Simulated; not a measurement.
# Cs2Ho2Zn2S6, PBE: a self-consistent calculation at fixed positions

Program: an electronic-structure code (development build), plane waves with its own PAW datasets. The cell is a known structure type with other elements put in, then strained and with its atoms displaced. It was generated, and needn't be a real material.

## Input

Lengths are in Å, energies in eV and positions fractional. Keys for the starting density, mixing and convergence are left out.

```yaml
crystal:
  lattice:
    - [4.128068, 0.000585, 0.031011]
    - [2.062935, -7.575313, -0.018212]
    - [-0.081307, -0.047067, -10.765432]
  atoms:
    - { symbol: Cs, position: [0.216255, 0.470664, 0.777351] }
    - { symbol: Cs, position: [0.75019, 0.523226, 0.24714] }
    - { symbol: Ho, position: [0.458571, 0.04116, 0.508013] }
    - { symbol: Ho, position: [0.468109, 0.974848, 0.992032] }
    - { symbol: Zn, position: [0.061577, 0.913299, 0.240588] }
    - { symbol: Zn, position: [0.023231, 0.045406, 0.747246] }
    - { symbol: S, position: [0.08276, 0.723227, 0.449506] }
    - { symbol: S, position: [0.868375, 0.257364, 0.961989] }
    - { symbol: S, position: [0.885257, 0.226663, 0.574111] }
    - { symbol: S, position: [0.075066, 0.747011, 0.040106] }
    - { symbol: S, position: [0.434488, 0.127313, 0.269527] }
    - { symbol: S, position: [0.523344, 0.825519, 0.764346] }
kpoints:
  mp_grid: { grid: [5, 3, 2], shift: [0.0, 0.5, 0.0] }
magnetization:
  spin_polarized: false
scf:
  occupations: { method: fermi_dirac }
  lower_state_search: "off"
hamiltonian:
  pseudopotentials: { kind: paw }
  xc: pbe
basis:
  ecutwfc: 420
```

## Result

- Free energy: -46039.6281 eV per cell, -3836.6357 eV per atom (its zero depends on the PAW datasets)
- Energy extrapolated to zero smearing: -46038.8795 eV per cell
- Valence electrons: 120
- k-points at the start of the run: 16
- Spin: not polarised

Electrons near each atom are the smooth valence density's integral over a sphere (radii in Å: Cs 1.40, Ho 1.40, Zn 1.40, S 1.32). The spheres may overlap, only waves up to 11 Å⁻¹ are summed, and the values aren't ionic charges.

| Atom | Electrons |
|---|---|
| Cs 1 | 6.72 |
| Cs 2 | 6.71 |
| Ho 3 | 18.91 |
| Ho 4 | 18.85 |
| Zn 5 | 10.99 |
| Zn 6 | 11.22 |
| S 7 | 5.11 |
| S 8 | 5.17 |
| S 9 | 5.43 |
| S 10 | 5.30 |
| S 11 | 5.25 |
| S 12 | 5.28 |

Long-wave Fourier components of the smooth valence density, as its integral over the cell times exp(-iG·r), in electrons:

| h k l | d, Å | Re | Im |
|---|---|---|---|
| 0 0 1 | 10.764 | 2.39 | 2.63 |
| 0 1 0 | 7.575 | 48.8 | 1.42 |
| 0 1 1 | 6.221 | 8.21 | 10.7 |
| 0 1 -1 | 6.170 | -9.97 | 5.78 |
| 0 0 2 | 5.382 | 8.43 | 1.20 |
| 0 1 2 | 4.406 | 17.5 | -6.40 |
| 0 1 -2 | 4.369 | 20.7 | -1.02 |
| 1 0 0 | 3.983 | -6.57 | -11.4 |
| 1 1 0 | 3.982 | -12.1 | -8.24 |
| 0 2 0 | 3.788 | 32.1 | -2.05 |
| 1 0 -1 | 3.756 | -1.61 | 1.12 |
| 1 1 -1 | 3.750 | -3.63 | -4.62 |
| 1 1 1 | 3.720 | 6.96 | -6.40 |
| 1 0 1 | 3.715 | 2.51 | 0.56 |

This state isn't known to be the ground state.
